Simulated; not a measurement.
# HoPt3, PBE: a self-consistent calculation at fixed positions

Program: an electronic-structure code (development build), plane waves with its own PAW datasets. The cell is strained, with displaced atoms. It was generated, and needn't be a real material.

## Input

Lengths are in Å, energies in eV and positions fractional. Keys for the starting density, mixing and convergence are left out.

```yaml
crystal:
  lattice:
    - [4.044635, -0.000269, -0.000724]
    - [-0.000269, 4.047676, 2.0e-05]
    - [-0.000724, 2.0e-05, 4.045553]
  atoms:
    - { symbol: Ho, position: [0.953862, 0.989985, 0.98452] }
    - { symbol: Pt, position: [0.933712, 0.506763, 0.47899] }
    - { symbol: Pt, position: [0.50265, 2.7e-05, 0.506092] }
    - { symbol: Pt, position: [0.47504, 0.512706, 0.028606] }
kpoints:
  mp_grid: { grid: [5, 5, 5], shift: [0.0, 0.5, 0.0] }
magnetization:
  spin_polarized: false
scf:
  occupations: { method: fermi_dirac }
  lower_state_search: "off"
hamiltonian:
  pseudopotentials: { kind: paw }
  xc: pbe
basis:
  ecutwfc: 420
```

## Result

- Free energy: -48888.5508 eV per cell, -12222.1377 eV per atom (its zero depends on the PAW datasets)
- Energy extrapolated to zero smearing: -48888.1639 eV per cell
- Valence electrons: 75
- k-points at the start of the run: 63
- Spin: not polarised

Electrons near each atom are the smooth valence density's integral over a sphere (radii in Å: Ho 1.40, Pt 1.40). The spheres may overlap, only waves up to 11 Å⁻¹ are summed, and the values aren't ionic charges.

| Atom | Electrons |
|---|---|
| Ho 1 | 19.33 |
| Pt 2 | 17.13 |
| Pt 3 | 17.12 |
| Pt 4 | 17.10 |

Long-wave Fourier components of the smooth valence density, as its integral over the cell times exp(-iG·r), in electrons:

| h k l | d, Å | Re | Im |
|---|---|---|---|
| 0 1 0 | 4.048 | 2.66 | 2.67 |
| 0 0 1 | 4.046 | 2.47 | -2.10 |
| 1 0 0 | 4.045 | 0.97 | 8.20 |
| 0 1 1 | 2.861 | 2.88 | 6.10 |
| 0 1 -1 | 2.861 | 2.62 | -3.68 |
| 1 -1 0 | 2.861 | 3.18 | 0.98 |
| 1 1 0 | 2.861 | 2.61 | 1.75 |
| 1 0 -1 | 2.861 | 3.48 | -3.58 |
| 1 0 1 | 2.860 | 3.26 | -0.79 |
| 1 -1 -1 | 2.336 | 34.2 | 7.49 |
| 1 1 -1 | 2.336 | 34.5 | 6.95 |
| 1 -1 1 | 2.336 | 33.4 | 8.04 |
| 1 1 1 | 2.336 | 33.2 | 7.43 |
| 0 2 0 | 2.024 | 28.8 | -0.41 |

This state isn't known to be the ground state.
